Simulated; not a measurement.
# Pr2Fe2Si4, PBE: a self-consistent calculation at fixed positions

Program: an electronic-structure code (development build), plane waves with its own PAW datasets. The cell matches entry 1008441 of the Crystallography Open Database, at 0.995 times its volume per atom.

## Input

Lengths are in Å, energies in eV and positions fractional. Keys for the starting density, mixing and convergence are left out.

```yaml
crystal:
  lattice:
    - [2.04807599, 8.5057799, 0.0]
    - [2.04807599, -8.5057799, 0.0]
    - [0.0, 0.0, -4.00929719]
  atoms:
    - { symbol: Pr, position: [0.1039, 0.8961, 0.75] }
    - { symbol: Pr, position: [0.8961, 0.1039, 0.25] }
    - { symbol: Fe, position: [0.7507, 0.2493, 0.75] }
    - { symbol: Fe, position: [0.2493, 0.7507, 0.25] }
    - { symbol: Si, position: [0.4642, 0.5358, 0.75] }
    - { symbol: Si, position: [0.5358, 0.4642, 0.25] }
    - { symbol: Si, position: [0.32, 0.68, 0.75] }
    - { symbol: Si, position: [0.68, 0.32, 0.25] }
kpoints:
  mp_grid: { grid: [5, 5, 5], shift: [0.5, 0.5, 0.5] }
magnetization:
  spin_polarized: true
scf:
  occupations: { method: methfessel_paxton, width: 0.0203 }
hamiltonian:
  pseudopotentials: { kind: paw }
  xc: pbe
basis:
  ecutwfc: 420
```

## Result

- Free energy: -25378.4198 eV per cell, -3172.3025 eV per atom (its zero depends on the PAW datasets)
- Energy extrapolated to zero smearing: -25378.4198 eV per cell
- Valence electrons: 74
- k-points at the start of the run: 27
- Spin: collinear
- Total spin moment of the cell: about -2.8 μB

Electrons near each atom are the smooth valence density's integral over a sphere (radii in Å: Pr 1.40, Fe 1.40, Si 1.40). The spheres may overlap, only waves up to 11 Å⁻¹ are summed, and the values aren't ionic charges. The spin moments are the program's own, from other spheres that don't overlap.

| Atom | Electrons | Spin moment, μB |
|---|---|---|
| Pr 1 | 10.49 | -1.99 |
| Pr 2 | 10.49 | -1.99 |
| Fe 3 | 15.94 | 0.81 |
| Fe 4 | 15.94 | 0.81 |
| Si 5 | 3.60 | 0.00 |
| Si 6 | 3.60 | 0.00 |
| Si 7 | 3.73 | -0.03 |
| Si 8 | 3.73 | -0.03 |

Long-wave Fourier components of the smooth valence density, as its integral over the cell times exp(-iG·r), in electrons:

| h k l | d, Å | Re | Im |
|---|---|---|---|
| 1 -1 0 | 8.506 | -22.7 | 0.00 |
| 2 -2 0 | 4.253 | 14.5 | 0.00 |
| 0 1 0 | 3.982 | 7.07 | 0.00 |
| 1 0 0 | 3.982 | 7.07 | 0.00 |
| 1 -1 1 | 3.627 | 9.40 | 0.00 |
| 1 -1 -1 | 3.627 | -9.40 | 0.00 |
| 1 -2 0 | 3.320 | -4.60 | 0.00 |
| 2 -1 0 | 3.320 | -4.60 | 0.00 |
| 2 -2 1 | 2.917 | 6.17 | 0.00 |
| 2 -2 -1 | 2.917 | -6.17 | 0.00 |
| 3 -3 0 | 2.835 | -27.3 | 0.00 |
| 0 1 1 | 2.825 | 13.9 | 0.00 |
| 0 1 -1 | 2.825 | -13.9 | 0.00 |
| 1 0 1 | 2.825 | -13.9 | 0.00 |

This state isn't known to be the ground state. An open f shell has many self-consistent states, and a run often ends in a higher one.
